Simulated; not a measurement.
# Zn2F2N4H8, PBE: a self-consistent calculation at fixed positions

Program: an electronic-structure code (development build), plane waves with its own PAW datasets. The cell is a known structure type with other elements put in, at an estimated volume. It was generated, and needn't be a real material.

## Input

Lengths are in Å, energies in eV and positions fractional. Keys for the starting density, mixing and convergence are left out.

```yaml
crystal:
  lattice:
    - [3.869807, 0.0, 0.0]
    - [0.0, 6.329337, 0.0]
    - [-1.038795, 0.0, 6.612474]
  atoms:
    - { symbol: Zn, position: [0.7668, 0.9555, 0.5505] }
    - { symbol: Zn, position: [0.2332, 0.4555, 0.4495] }
    - { symbol: F, position: [0.78305, 0.3284, 0.62736] }
    - { symbol: F, position: [0.21695, 0.8284, 0.37264] }
    - { symbol: "N", position: [0.831, 0.836, 0.8168] }
    - { symbol: "N", position: [0.169, 0.336, 0.1832] }
    - { symbol: H, position: [0.812, 0.689093, 0.805491] }
    - { symbol: H, position: [0.188, 0.189093, 0.194509] }
    - { symbol: H, position: [0.057964, 0.866337, 0.880531] }
    - { symbol: H, position: [0.942036, 0.366337, 0.119469] }
    - { symbol: "N", position: [0.606, 0.904, 0.9323] }
    - { symbol: "N", position: [0.394, 0.404, 0.0677] }
    - { symbol: H, position: [0.602, 0.0404, 0.9186] }
    - { symbol: H, position: [0.398, 0.5404, 0.0814] }
    - { symbol: H, position: [0.7532, 0.8815, 0.0581] }
    - { symbol: H, position: [0.2468, 0.3815, 0.9419] }
kpoints:
  mp_grid: { grid: [5, 3, 3], shift: [0.0, 0.5, 0.5] }
magnetization:
  spin_polarized: false
scf:
  occupations: { method: fermi_dirac }
  lower_state_search: "off"
hamiltonian:
  pseudopotentials: { kind: paw }
  xc: pbe
basis:
  ecutwfc: 420
```

## Result

- Free energy: -9913.0615 eV per cell, -619.5663 eV per atom (its zero depends on the PAW datasets)
- Energy extrapolated to zero smearing: -9913.0418 eV per cell
- Valence electrons: 66
- k-points at the start of the run: 16
- Spin: not polarised

Electrons near each atom are the smooth valence density's integral over a sphere (radii in Å: Zn 1.40, F 0.96, N 1.02, H 0.66). The spheres may overlap, only waves up to 11 Å⁻¹ are summed, and the values aren't ionic charges.

| Atom | Electrons |
|---|---|
| Zn 1 | 11.15 |
| Zn 2 | 11.15 |
| F 3 | 6.59 |
| F 4 | 6.59 |
| N 5 | 6.01 |
| N 6 | 6.01 |
| H 7 | 1.14 |
| H 8 | 1.14 |
| H 9 | 1.15 |
| H 10 | 1.15 |
| N 11 | 5.98 |
| N 12 | 5.98 |
| H 13 | 1.31 |
| H 14 | 1.31 |
| H 15 | 1.12 |
| H 16 | 1.12 |

Long-wave Fourier components of the smooth valence density, as its integral over the cell times exp(-iG·r), in electrons:

| h k l | d, Å | Re | Im |
|---|---|---|---|
| 0 0 1 | 6.612 | -13.2 | 0.00 |
| 0 1 1 | 4.572 | -3.70 | 8.91 |
| 0 1 -1 | 4.572 | 3.70 | -8.91 |
| 1 0 0 | 3.823 | 2.70 | 0.00 |
| 1 0 -1 | 3.558 | 15.1 | 0.00 |
| 0 0 2 | 3.306 | 14.5 | 0.00 |
| 1 1 0 | 3.272 | -4.10 | 19.3 |
| 1 -1 0 | 3.272 | 4.10 | 19.3 |
| 0 2 0 | 3.165 | 7.67 | 32.6 |
| 1 0 1 | 3.107 | -28.1 | 0.00 |
| 1 1 -1 | 3.101 | -5.95 | -5.81 |
| 1 -1 -1 | 3.101 | 5.95 | -5.81 |
| 0 1 2 | 2.930 | -14.7 | 3.26 |
| 0 1 -2 | 2.930 | 14.7 | -3.26 |

This state isn't known to be the ground state.
